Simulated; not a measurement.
# Cl8VLi5Al, a composed functional: a self-consistent calculation at fixed positions

Program: an electronic-structure code (development build), plane waves with its own PAW datasets. The cell is a crystal's, with a point defect. It was generated, and needn't be a real material.

## Input

Lengths are in Å, energies in eV and positions fractional. Keys for the starting density, mixing and convergence are left out.

```yaml
crystal:
  lattice:
    - [-0.151336, 4.872967, 5.069568]
    - [5.077427, -0.230181, 5.148413]
    - [4.976558, 4.850944, -0.129313]
  atoms:
    - { symbol: Cl, position: [0.201549, 0.283343, 0.243919] }
    - { symbol: Cl, position: [0.749888, 0.765441, 0.756284] }
    - { symbol: V, position: [0.051019, 0.988798, 0.00221] }
    - { symbol: Li, position: [0.487677, 0.997014, 0.037663] }
    - { symbol: Li, position: [0.494371, 0.022427, 0.491014] }
    - { symbol: Al, position: [0.041824, 0.441224, 0.541745] }
    - { symbol: Li, position: [0.005983, 0.494425, 0.011973] }
    - { symbol: Li, position: [0.489713, 0.530078, 0.983064] }
    - { symbol: Li, position: [0.054576, 0.969039, 0.464585] }
    - { symbol: Cl, position: [0.73712, 0.24145, 0.214115] }
    - { symbol: Cl, position: [0.294754, 0.721604, 0.208352] }
    - { symbol: Cl, position: [0.202447, 0.700626, 0.758359] }
    - { symbol: Cl, position: [0.738186, 0.240837, 0.775895] }
    - { symbol: Cl, position: [0.24321, 0.283944, 0.752861] }
    - { symbol: Cl, position: [0.775811, 0.718822, 0.252469] }
kpoints:
  mp_grid: { grid: [3, 3, 3], shift: [0.5, 0.0, 0.0] }
magnetization:
  spin_polarized: false
scf:
  occupations: { method: fermi_dirac }
  lower_state_search: "off"
hamiltonian:
  pseudopotentials: { kind: paw }
  xc: { exchange: { b88: 0.13, rpbe: 0.87 }, correlation: lda }
total_charge: -2
basis:
  ecutwfc: 420
```

## Result

- Free energy: -13346.6916 eV per cell, -889.7794 eV per atom (its zero depends on the PAW datasets)
- Energy extrapolated to zero smearing: -13346.5747 eV per cell
- Valence electrons: 89
- k-points at the start of the run: 14
- Spin: not polarised

Electrons near each atom are the smooth valence density's integral over a sphere (radii in Å: Cl 1.28, V 1.40, Li 1.40, Al 1.40). The spheres may overlap, only waves up to 11 Å⁻¹ are summed, and the values aren't ionic charges.

| Atom | Electrons |
|---|---|
| Cl 1 | 6.46 |
| Cl 2 | 6.38 |
| V 3 | 12.26 |
| Li 4 | 2.75 |
| Li 5 | 2.58 |
| Al 6 | 2.55 |
| Li 7 | 3.44 |
| Li 8 | 3.03 |
| Li 9 | 2.73 |
| Cl 10 | 6.41 |
| Cl 11 | 6.50 |
| Cl 12 | 6.42 |
| Cl 13 | 6.38 |
| Cl 14 | 6.54 |
| Cl 15 | 6.37 |

Long-wave Fourier components of the smooth valence density, as its integral over the cell times exp(-iG·r), in electrons:

| h k l | d, Å | Re | Im |
|---|---|---|---|
| 0 1 0 | 6.029 | 6.73 | 0.54 |
| 1 0 0 | 5.903 | 12.4 | -4.72 |
| 0 0 1 | 5.865 | 16.6 | -0.48 |
| 1 1 1 | 5.669 | 7.73 | -3.46 |
| 1 1 0 | 5.170 | 5.70 | 1.29 |
| 0 1 1 | 5.098 | 5.79 | 0.14 |
| 1 0 1 | 4.969 | 6.40 | -1.53 |
| 0 1 -1 | 3.659 | 4.44 | 1.40 |
| 1 -1 0 | 3.651 | 5.20 | -0.03 |
| 1 0 -1 | 3.651 | 5.79 | -2.84 |
| 1 2 1 | 3.609 | 8.56 | -6.64 |
| 2 1 1 | 3.511 | 0.64 | 2.95 |
| 1 1 2 | 3.472 | 7.39 | -6.64 |
| 1 2 0 | 3.144 | 7.70 | -2.14 |

This state isn't known to be the ground state.
